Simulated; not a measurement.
# F6FeSn, PBE +U: a self-consistent calculation at fixed positions

Program: an electronic-structure code (development build), plane waves with its own PAW datasets. The cell is a slab in vacuum. It was generated, and needn't be a real material.

## Input

Lengths are in Å, energies in eV and positions fractional. Keys for the starting density, mixing and convergence are left out.

```yaml
crystal:
  lattice:
    - [9.774639, 0.0, 0.0]
    - [1.387431, -5.091811, 0.0]
    - [0.0, 0.0, 18.48179784]
  atoms:
    - { symbol: F, position: [0.919128, 0.40857, 0.45991197] }
    - { symbol: F, position: [0.955004, 0.852931, 0.50200281] }
    - { symbol: F, position: [0.419818, 0.7369, 0.48601667] }
    - { symbol: F, position: [0.696026, 0.394139, 0.52071299] }
    - { symbol: F, position: [0.683839, 0.927147, 0.46493898] }
    - { symbol: F, position: [0.194633, 0.099839, 0.50399333] }
    - { symbol: Fe, position: [0.312998, 0.415563, 0.49904111], spin: 4.0 }
    - { symbol: Sn, position: [0.58199, 0.702703, 0.54008803] }
kpoints:
  mp_grid: { grid: [2, 4, 1], shift: [0.5, 0.0, 0.0] }
magnetization:
  spin_polarized: true
scf:
  occupations: { method: fermi_dirac }
hamiltonian:
  pseudopotentials: { kind: paw }
  xc: pbe
  hubbard:
    projectors: all-electron-ortho-atomic
    sites: [{ species: Fe, l: d, u_eff: 6.57 }]
efield:
  axis: 3
  dipole_correction: true
basis:
  ecutwfc: 420
```

## Result

- Free energy: -15341.7951 eV per cell, -1917.7244 eV per atom (its zero depends on the PAW datasets)
- Energy extrapolated to zero smearing: -15341.6989 eV per cell
- Valence electrons: 72
- k-points at the start of the run: 4
- Spin: collinear
- Total spin moment of the cell: about 2.0 μB

Electrons near each atom are the smooth valence density's integral over a sphere (radii in Å: F 0.96, Fe 1.40, Sn 1.40). The spheres may overlap, only waves up to 11 Å⁻¹ are summed, and the values aren't ionic charges. The spin moments are the program's own, from other spheres that don't overlap.

| Atom | Electrons | Spin moment, μB |
|---|---|---|
| F 1 | 6.33 | -0.80 |
| F 2 | 6.34 | -0.74 |
| F 3 | 6.76 | -0.02 |
| F 4 | 6.78 | -0.05 |
| F 5 | 6.55 | -0.14 |
| F 6 | 6.54 | -0.08 |
| Fe 7 | 14.36 | 3.62 |
| Sn 8 | 13.00 | -0.01 |

Eigenvalues of the Hubbard occupation matrices (spin up; spin down):

- Fe 7 3d: 0.99 1.00 1.00 1.00 1.00; 0.00 0.02 0.02 0.05 1.00

Long-wave Fourier components of the smooth valence density, as its integral over the cell times exp(-iG·r), in electrons:

| h k l | d, Å | Re | Im |
|---|---|---|---|
| 0 0 1 | 18.482 | -70.4 | 0.50 |
| 1 0 0 | 9.431 | -12.8 | 0.99 |
| 0 0 2 | 9.241 | 65.7 | -0.78 |
| 1 0 1 | 8.400 | 12.0 | -3.67 |
| 1 0 -1 | 8.400 | 12.6 | 2.76 |
| 1 0 2 | 6.600 | -10.4 | 4.84 |
| 1 0 -2 | 6.600 | -11.6 | -6.98 |
| 0 0 3 | 6.161 | -58.7 | 0.74 |
| 1 0 3 | 5.158 | 8.40 | -4.41 |
| 1 0 -3 | 5.158 | 10.0 | 11.0 |
| 0 1 0 | 5.092 | -10.5 | 6.78 |
| 1 1 0 | 5.072 | -2.73 | -8.17 |
| 0 1 1 | 4.909 | 8.47 | -7.45 |
| 0 1 -1 | 4.909 | 12.0 | -5.30 |

This state isn't known to be the ground state.
